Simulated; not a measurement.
# GeH4, r2SCAN: a self-consistent calculation at fixed positions

Program: an electronic-structure code (development build), plane waves with its own PAW datasets. The system is an isolated atom, molecule or cluster in a periodic box.

## Input

Lengths are in Å, energies in eV and positions fractional. Keys for the starting density, mixing and convergence are left out.

```yaml
crystal:
  lattice:
    - [14.090961, 0.0, 0.0]
    - [0.0, 14.319201, 0.0]
    - [0.0, 0.0, 13.973304]
  atoms:
    - { symbol: Ge, position: [0.472997242, 0.497741483, 0.540403768] }
    - { symbol: H, position: [0.577853016, 0.495918956, 0.571237934] }
    - { symbol: H, position: [0.427486651, 0.584581785, 0.560912212] }
    - { symbol: H, position: [0.481010012, 0.491170175, 0.425701537] }
    - { symbol: H, position: [0.422146984, 0.415418215, 0.574298463] }
kpoints:
  mp_grid: { grid: [1, 1, 1], shift: [0.0, 0.0, 0.0] }
magnetization:
  spin_polarized: false
scf:
  occupations: { method: gaussian, width: 0.0126 }
  lower_state_search: "off"
hamiltonian:
  pseudopotentials: { kind: paw }
  xc: r2scan
basis:
  ecutwfc: 500
```

## Result

- Free energy: -4365.9214 eV per cell, -873.1843 eV per atom (its zero depends on the PAW datasets)
- Energy extrapolated to zero smearing: -4365.9214 eV per cell
- Valence electrons: 18
- k-points at the start of the run: 1
- Spin: not polarised

Electrons near each atom are the smooth valence density's integral over a sphere (radii in Å: Ge 1.40, H 0.66). The spheres may overlap, only waves up to 11 Å⁻¹ are summed, and the values aren't ionic charges.

| Atom | Electrons |
|---|---|
| Ge 1 | 13.69 |
| H 2 | 0.69 |
| H 3 | 0.76 |
| H 4 | 0.66 |
| H 5 | 0.74 |

Long-wave Fourier components of the smooth valence density, as its integral over the cell times exp(-iG·r), in electrons:

| h k l | d, Å | Re | Im |
|---|---|---|---|
| 0 1 0 | 14.319 | -17.4 | -0.28 |
| 1 0 0 | 14.091 | -17.1 | -2.84 |
| 0 0 1 | 13.973 | -16.8 | 4.20 |
| 1 1 0 | 10.043 | 16.5 | 2.92 |
| 1 -1 0 | 10.043 | 16.6 | 2.40 |
| 0 1 1 | 10.001 | 16.3 | -3.76 |
| 0 1 -1 | 10.001 | 16.2 | 4.24 |
| 1 0 1 | 9.922 | 16.6 | -1.26 |
| 1 0 -1 | 9.922 | 15.3 | 6.59 |
| 1 1 1 | 8.155 | -16.1 | 1.00 |
| 1 1 -1 | 8.155 | -14.8 | -6.47 |
| 1 -1 1 | 8.155 | -16.0 | 1.50 |
| 1 -1 -1 | 8.155 | -14.9 | -6.06 |
| 0 2 0 | 7.160 | 15.7 | 0.53 |

This state isn't known to be the ground state.
